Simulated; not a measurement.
# Bi2Au2Br2, a composed functional: a self-consistent calculation at fixed positions

Program: an electronic-structure code (development build), plane waves with its own PAW datasets. The cell is a known structure type with other elements put in, at an estimated volume. It was generated, and needn't be a real material.

## Input

Lengths are in Å, energies in eV and positions fractional. Keys for the starting density, mixing and convergence are left out.

```yaml
crystal:
  lattice:
    - [4.463305, 0.0, 0.0]
    - [0.0, 3.806369, 0.0]
    - [0.0, 0.0, 9.46989]
  atoms:
    - { symbol: Bi, position: [0.0, 0.5, 0.08] }
    - { symbol: Bi, position: [0.5, 0.0, 0.92] }
    - { symbol: Au, position: [0.0, 0.0, 0.95] }
    - { symbol: Au, position: [0.5, 0.5, 0.05] }
    - { symbol: Br, position: [0.0, 0.0, 0.33] }
    - { symbol: Br, position: [0.5, 0.5, 0.67] }
kpoints:
  mp_grid: { grid: [4, 5, 2], shift: [0.5, 0.0, 0.5] }
magnetization:
  spin_polarized: false
scf:
  occupations: { method: fermi_dirac }
  lower_state_search: "off"
hamiltonian:
  pseudopotentials: { kind: paw }
  xc: { exchange: { slater: 0.29, pbe: 0.71 }, correlation: lyp }
basis:
  ecutwfc: 420
```

## Result

- Free energy: -56046.9440 eV per cell, -9341.1573 eV per atom (its zero depends on the PAW datasets)
- Energy extrapolated to zero smearing: -56046.9009 eV per cell
- Valence electrons: 82
- k-points at the start of the run: 6
- Spin: not polarised

Electrons near each atom are the smooth valence density's integral over a sphere (radii in Å: Bi 1.40, Au 1.40, Br 1.40). The spheres may overlap, only waves up to 11 Å⁻¹ are summed, and the values aren't ionic charges.

| Atom | Electrons |
|---|---|
| Bi 1 | 14.22 |
| Bi 2 | 14.22 |
| Au 3 | 19.29 |
| Au 4 | 19.29 |
| Br 5 | 5.98 |
| Br 6 | 5.98 |

Long-wave Fourier components of the smooth valence density, as its integral over the cell times exp(-iG·r), in electrons:

| h k l | d, Å | Re | Im |
|---|---|---|---|
| 0 0 1 | 9.470 | 52.0 | 0.00 |
| 0 0 2 | 4.735 | 31.5 | 0.00 |
| 1 0 1 | 4.037 | 0.00 | -8.49 |
| 1 0 -1 | 4.037 | 0.00 | 8.49 |
| 0 1 1 | 3.532 | 0.00 | 10.4 |
| 0 1 -1 | 3.532 | 0.00 | -10.4 |
| 1 0 2 | 3.248 | 0.00 | 5.60 |
| 1 0 -2 | 3.248 | 0.00 | -5.60 |
| 0 0 3 | 3.157 | 21.8 | 0.00 |
| 0 1 2 | 2.967 | 0.00 | 31.4 |
| 0 1 -2 | 2.967 | 0.00 | -31.4 |
| 1 1 0 | 2.896 | 12.8 | 0.00 |
| 1 -1 0 | 2.896 | 12.8 | 0.00 |
| 1 1 1 | 2.770 | 5.82 | 0.00 |

This state isn't known to be the ground state.
